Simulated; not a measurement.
# Se8Dy4Si2, a composed functional: a self-consistent calculation at fixed positions

Program: an electronic-structure code (development build), plane waves with its own PAW datasets. The cell is a known structure type with other elements put in, then strained and with its atoms displaced. It was generated, and needn't be a real material.

## Input

Lengths are in Å, energies in eV and positions fractional. Keys for the starting density, mixing and convergence are left out.

```yaml
crystal:
  lattice:
    - [-10.216469, 0.356752, 0.233878]
    - [0.098598, -5.661967, 3.3997]
    - [-0.267139, 5.767803, 3.550264]
  atoms:
    - { symbol: Se, position: [0.43919, 0.139309, 0.581399] }
    - { symbol: Se, position: [0.560415, 0.561691, 0.149704] }
    - { symbol: Se, position: [0.061066, 0.146799, 0.571103] }
    - { symbol: Se, position: [0.937598, 0.588073, 0.13642] }
    - { symbol: Dy, position: [0.754287, 0.360764, 0.728179] }
    - { symbol: Dy, position: [0.248797, 0.742792, 0.363943] }
    - { symbol: Se, position: [0.751409, 0.840521, 0.697023] }
    - { symbol: Se, position: [0.258555, 0.705582, 0.840942] }
    - { symbol: Si, position: [0.752044, 0.764104, 0.297402] }
    - { symbol: Si, position: [0.248074, 0.317882, 0.768796] }
    - { symbol: Se, position: [0.753962, 0.091934, 0.25232] }
    - { symbol: Se, position: [0.255356, 0.258897, 0.101148] }
    - { symbol: Dy, position: [0.002523, 0.015516, 0.020526] }
    - { symbol: Dy, position: [0.502208, 0.9906, 0.997374] }
kpoints:
  mp_grid: { grid: [2, 3, 3], shift: [0.5, 0.5, 0.0] }
magnetization:
  spin_polarized: false
scf:
  occupations: { method: fermi_dirac }
  lower_state_search: standard
hamiltonian:
  pseudopotentials: { kind: paw }
  xc: { exchange: r2scan, correlation: pbe }
basis:
  ecutwfc: 500
```

## Result

- Free energy: -87565.6095 eV per cell, -6254.6864 eV per atom (its zero depends on the PAW datasets)
- Energy extrapolated to zero smearing: -87564.8764 eV per cell
- Valence electrons: 216
- k-points at the start of the run: 9
- Spin: not polarised

Electrons near each atom are the smooth valence density's integral over a sphere (radii in Å: Se 1.40, Dy 1.40, Si 1.40). The spheres may overlap, only waves up to 11 Å⁻¹ are summed, and the values aren't ionic charges.

| Atom | Electrons |
|---|---|
| Se 1 | 15.14 |
| Se 2 | 15.07 |
| Se 3 | 15.07 |
| Se 4 | 15.20 |
| Dy 5 | 17.74 |
| Dy 6 | 17.74 |
| Se 7 | 15.05 |
| Se 8 | 15.11 |
| Si 9 | 3.54 |
| Si 10 | 3.41 |
| Se 11 | 15.25 |
| Se 12 | 15.17 |
| Dy 13 | 17.74 |
| Dy 14 | 17.73 |

Long-wave Fourier components of the smooth valence density, as its integral over the cell times exp(-iG·r), in electrons:

| h k l | d, Å | Re | Im |
|---|---|---|---|
| 1 0 0 | 10.192 | -0.20 | 0.06 |
| 0 0 1 | 6.000 | 27.0 | -4.26 |
| 0 1 0 | 5.863 | 28.9 | -2.27 |
| 0 1 -1 | 5.704 | -13.0 | 1.86 |
| 1 0 1 | 5.347 | -7.50 | -2.89 |
| 1 -1 1 | 5.123 | 14.1 | -4.32 |
| 2 0 0 | 5.096 | -20.4 | 3.27 |
| 1 1 0 | 5.093 | 7.57 | -2.27 |
| 1 -1 0 | 5.072 | -5.94 | 0.97 |
| 1 0 -1 | 5.011 | 6.18 | 2.48 |
| 1 1 -1 | 4.843 | -17.1 | 4.35 |
| 2 0 1 | 4.035 | 22.2 | -12.0 |
| 2 -1 1 | 3.931 | -6.95 | -1.42 |
| 2 1 0 | 3.855 | 20.7 | -13.7 |

This state isn't known to be the ground state.
